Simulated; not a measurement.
# Si2TbCo2, LDA +U with spin-orbit coupling: a self-consistent calculation at fixed positions

Program: an electronic-structure code (development build), plane waves with its own PAW datasets. The cell is a known structure type with other elements put in, then strained and with its atoms displaced. It was generated, and needn't be a real material.

## Input

Lengths are in Å, energies in eV and positions fractional. Keys for the starting density, mixing and convergence are left out.

```yaml
crystal:
  lattice:
    - [0.000994, 3.941388, 0.005388]
    - [3.944313, 0.000994, 0.001018]
    - [1.971397, 1.964538, -4.858008]
  atoms:
    - { symbol: Si, position: [0.430498, 0.359947, 0.257809] }
    - { symbol: Si, position: [0.638511, 0.617194, 0.7886] }
    - { symbol: Tb, position: [0.008678, 0.054678, 0.991672], spin: 6, spin_axis: [0.00025, 1.0, 0.00137] }
    - { symbol: Co, position: [0.747353, 0.252334, 0.50478], spin: 3, spin_axis: [0.00025, 1.0, 0.00137] }
    - { symbol: Co, position: [0.264086, 0.744706, 0.498639], spin: 3, spin_axis: [0.00025, 1.0, 0.00137] }
kpoints:
  mp_grid: { grid: [5, 5, 4], shift: [0.5, 0.0, 0.0] }
magnetization:
  noncollinear: true
  spin_orbit: true
scf:
  occupations: { method: fermi_dirac }
hamiltonian:
  pseudopotentials: { kind: paw_fr }
  xc: lda
  hubbard:
    projectors: all-electron-ortho-atomic
    sites:
      - { species: Co, l: d, u_eff: 1.63 }
      - { species: Tb, l: f, u_eff: 7.33 }
basis:
  ecutwfc: 420
```

## Result

- Free energy: -21088.0963 eV per cell, -4217.6193 eV per atom (its zero depends on the PAW datasets)
- Energy extrapolated to zero smearing: -21088.0469 eV per cell
- Valence electrons: 61
- k-points at the start of the run: 100
- Spin: spinor wavefunctions
- Total spin moment of the cell: about (0.1, 6.0, -0.6) μB

Electrons near each atom are the smooth valence density's integral over a sphere (radii in Å: Si 1.40, Tb 1.40, Co 1.39). The spheres may overlap, only waves up to 11 Å⁻¹ are summed, and the values aren't ionic charges. The spin moments are the program's own, under a smooth weight round each atom that overlaps its neighbours', so an atom can show some of a neighbour's spin and they needn't add up to the total.

| Atom | Electrons | Spin moment (x, y, z), μB |
|---|---|---|
| Si 1 | 4.01 | 0.00, 0.00, 0.00 |
| Si 2 | 3.73 | 0.00, 0.01, 0.00 |
| Tb 3 | 16.82 | 0.12, 5.72, -0.55 |
| Co 4 | 16.99 | 0.00, 0.00, 0.00 |
| Co 5 | 16.94 | 0.00, 0.00, 0.00 |

Eigenvalues of the Hubbard occupation matrices (spin and orbital together):

- Tb 3 4f: 0.00 0.00 0.00 0.01 0.01 0.01 1.00 1.00 1.00 1.00 1.00 1.00 1.00 1.00
- Co 4 3d: 0.68 0.68 0.77 0.78 0.82 0.83 0.85 0.85 0.89 0.89
- Co 5 3d: 0.68 0.68 0.77 0.78 0.82 0.83 0.84 0.84 0.89 0.89

Long-wave Fourier components of the smooth valence density, as its integral over the cell times exp(-iG·r), in electrons:

| h k l | d, Å | Re | Im |
|---|---|---|---|
| 0 0 1 | 4.861 | -14.5 | 1.04 |
| 1 0 0 | 3.656 | 9.02 | -0.05 |
| 0 1 0 | 3.656 | 9.38 | -4.66 |
| 0 1 1 | 3.654 | 11.1 | -3.61 |
| 1 0 1 | 3.649 | 11.9 | 0.78 |
| 1 1 1 | 2.789 | -12.5 | -3.30 |
| 1 -1 0 | 2.787 | -12.3 | 3.62 |
| 1 0 -1 | 2.507 | 11.9 | -1.14 |
| 0 1 -1 | 2.505 | 9.81 | -3.61 |
| 0 1 2 | 2.503 | 8.64 | -2.43 |
| 1 0 2 | 2.500 | 10.0 | 0.14 |
| 0 0 2 | 2.431 | 30.7 | 0.83 |
| 1 1 0 | 2.421 | 31.0 | -4.22 |
| 1 -1 -1 | 2.420 | 31.5 | 1.41 |

This state isn't known to be the ground state. An open f shell has many self-consistent states, and a run often ends in a higher one.
